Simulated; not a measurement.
# IPd2K4, PBE: a self-consistent calculation at fixed positions

Program: an electronic-structure code (development build), plane waves with its own PAW datasets. The cell is a known structure type with other elements put in, at an estimated volume. It was generated, and needn't be a real material.

## Input

Lengths are in Å, energies in eV and positions fractional. Keys for the starting density, mixing and convergence are left out.

```yaml
crystal:
  lattice:
    - [2.887317, 5.000976, 0.0]
    - [-2.887317, 5.000976, 0.0]
    - [-2.887317, 1.666989, 9.250638]
  atoms:
    - { symbol: I, position: [0.0, 0.0, 0.0] }
    - { symbol: Pd, position: [0.08893, 0.82214, 0.26679] }
    - { symbol: Pd, position: [0.91107, 0.17786, 0.73321] }
    - { symbol: K, position: [0.3879, 0.2242, 0.1637] }
    - { symbol: K, position: [0.6121, 0.7758, 0.8363] }
    - { symbol: K, position: [0.20832, 0.58336, 0.62496] }
    - { symbol: K, position: [0.79168, 0.41664, 0.37504] }
kpoints:
  mp_grid: { grid: [4, 4, 2], shift: [0.0, 0.0, 0.5] }
magnetization:
  spin_polarized: false
scf:
  occupations: { method: gaussian, width: 0.0458 }
  lower_state_search: "off"
hamiltonian:
  pseudopotentials: { kind: paw }
  xc: pbe
basis:
  ecutwfc: 420
```

## Result

- Free energy: -27610.8249 eV per cell, -3944.4036 eV per atom (its zero depends on the PAW datasets)
- Energy extrapolated to zero smearing: -27610.8246 eV per cell
- Valence electrons: 89
- k-points at the start of the run: 10
- Spin: not polarised

Electrons near each atom are the smooth valence density's integral over a sphere (radii in Å: I 1.40, Pd 1.40, K 1.40). The spheres may overlap, only waves up to 11 Å⁻¹ are summed, and the values aren't ionic charges.

| Atom | Electrons |
|---|---|
| I 1 | 15.26 |
| Pd 2 | 17.29 |
| Pd 3 | 17.29 |
| K 4 | 7.83 |
| K 5 | 7.83 |
| K 6 | 7.84 |
| K 7 | 7.84 |

Long-wave Fourier components of the smooth valence density, as its integral over the cell times exp(-iG·r), in electrons:

| h k l | d, Å | Re | Im |
|---|---|---|---|
| 0 0 1 | 9.251 | 9.00 | 0.00 |
| 0 1 1 | 4.922 | 32.8 | 0.00 |
| 1 0 0 | 4.922 | 32.8 | 0.00 |
| 1 1 0 | 4.922 | 32.8 | 0.00 |
| 0 1 0 | 4.705 | 17.2 | 0.00 |
| 1 1 1 | 4.705 | 17.2 | 0.00 |
| 1 0 -1 | 4.705 | 17.2 | 0.00 |
| 0 0 2 | 4.625 | -22.2 | 0.00 |
| 1 0 1 | 4.057 | -10.6 | 0.00 |
| 0 1 2 | 4.057 | -10.6 | 0.00 |
| 1 1 -1 | 4.057 | -10.6 | 0.00 |
| 0 1 -1 | 3.715 | 8.91 | 0.00 |
| 1 0 -2 | 3.715 | 8.90 | 0.00 |
| 1 1 2 | 3.715 | 8.90 | 0.00 |

This state isn't known to be the ground state.
